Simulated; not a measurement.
# Tl3Al3Tb3, a composed functional: a self-consistent calculation at fixed positions

Program: an electronic-structure code (development build), plane waves with its own PAW datasets. The cell is a known structure type with other elements put in, at an estimated volume. It was generated, and needn't be a real material.

## Input

Lengths are in Å, energies in eV and positions fractional. Keys for the starting density, mixing and convergence are left out.

```yaml
crystal:
  lattice:
    - [7.749868, 0.0, 0.0]
    - [-3.874934, 6.711587, 0.0]
    - [0.0, 0.0, 4.464986]
  atoms:
    - { symbol: Tl, position: [0.0, 0.0, 0.5] }
    - { symbol: Al, position: [0.2458, 0.0, 0.0] }
    - { symbol: Al, position: [0.7542, 0.7542, 0.0] }
    - { symbol: Al, position: [0.0, 0.2458, 0.0] }
    - { symbol: Tl, position: [0.3333, 0.6667, 0.0] }
    - { symbol: Tl, position: [0.6667, 0.3333, 0.0] }
    - { symbol: Tb, position: [0.5489, 0.0, 0.5] }
    - { symbol: Tb, position: [0.4511, 0.4511, 0.5] }
    - { symbol: Tb, position: [0.0, 0.5489, 0.5] }
kpoints:
  mp_grid: { grid: [3, 3, 4], shift: [0.0, 0.0, 0.5] }
magnetization:
  spin_polarized: false
scf:
  occupations: { method: fermi_dirac, width: 0.0506 }
  lower_state_search: "off"
hamiltonian:
  pseudopotentials: { kind: paw }
  xc:
    exchange: { pbe: { weight: 1.0, kappa: 1.104, mu: 0.2208 } }
    correlation: pbe
basis:
  ecutwfc: 420
```

## Result

- Free energy: -65820.9886 eV per cell, -7313.4432 eV per atom (its zero depends on the PAW datasets)
- Energy extrapolated to zero smearing: -65820.5517 eV per cell
- Valence electrons: 105
- k-points at the start of the run: 8
- Spin: not polarised

Electrons near each atom are the smooth valence density's integral over a sphere (radii in Å: Tl 1.40, Al 1.40, Tb 1.40). The spheres may overlap, only waves up to 11 Å⁻¹ are summed, and the values aren't ionic charges.

| Atom | Electrons |
|---|---|
| Tl 1 | 11.39 |
| Al 2 | 1.86 |
| Al 3 | 1.86 |
| Al 4 | 1.86 |
| Tl 5 | 11.50 |
| Tl 6 | 11.50 |
| Tb 7 | 16.84 |
| Tb 8 | 16.84 |
| Tb 9 | 16.84 |

Long-wave Fourier components of the smooth valence density, as its integral over the cell times exp(-iG·r), in electrons:

| h k l | d, Å | Re | Im |
|---|---|---|---|
| 0 1 0 | 6.712 | -13.0 | 0.00 |
| 1 0 0 | 6.712 | -13.0 | 0.00 |
| 1 -1 0 | 6.712 | -13.0 | 0.00 |
| 0 0 1 | 4.465 | -30.4 | 0.00 |
| 1 1 0 | 3.875 | 10.3 | 14.0 |
| 1 -2 0 | 3.875 | 10.3 | 14.0 |
| 2 -1 0 | 3.875 | 10.3 | -14.0 |
| 0 1 1 | 3.717 | -3.68 | 0.00 |
| 0 1 -1 | 3.717 | -3.68 | 0.00 |
| 1 0 1 | 3.717 | -3.68 | 0.00 |
| 1 0 -1 | 3.717 | -3.68 | 0.00 |
| 1 -1 1 | 3.717 | -3.69 | 0.00 |
| 1 -1 -1 | 3.717 | -3.69 | 0.00 |
| 0 2 0 | 3.356 | 32.4 | 0.00 |

A later search on this cell and these settings reached a state 6.7 meV per atom lower, so the state above isn't the ground state.
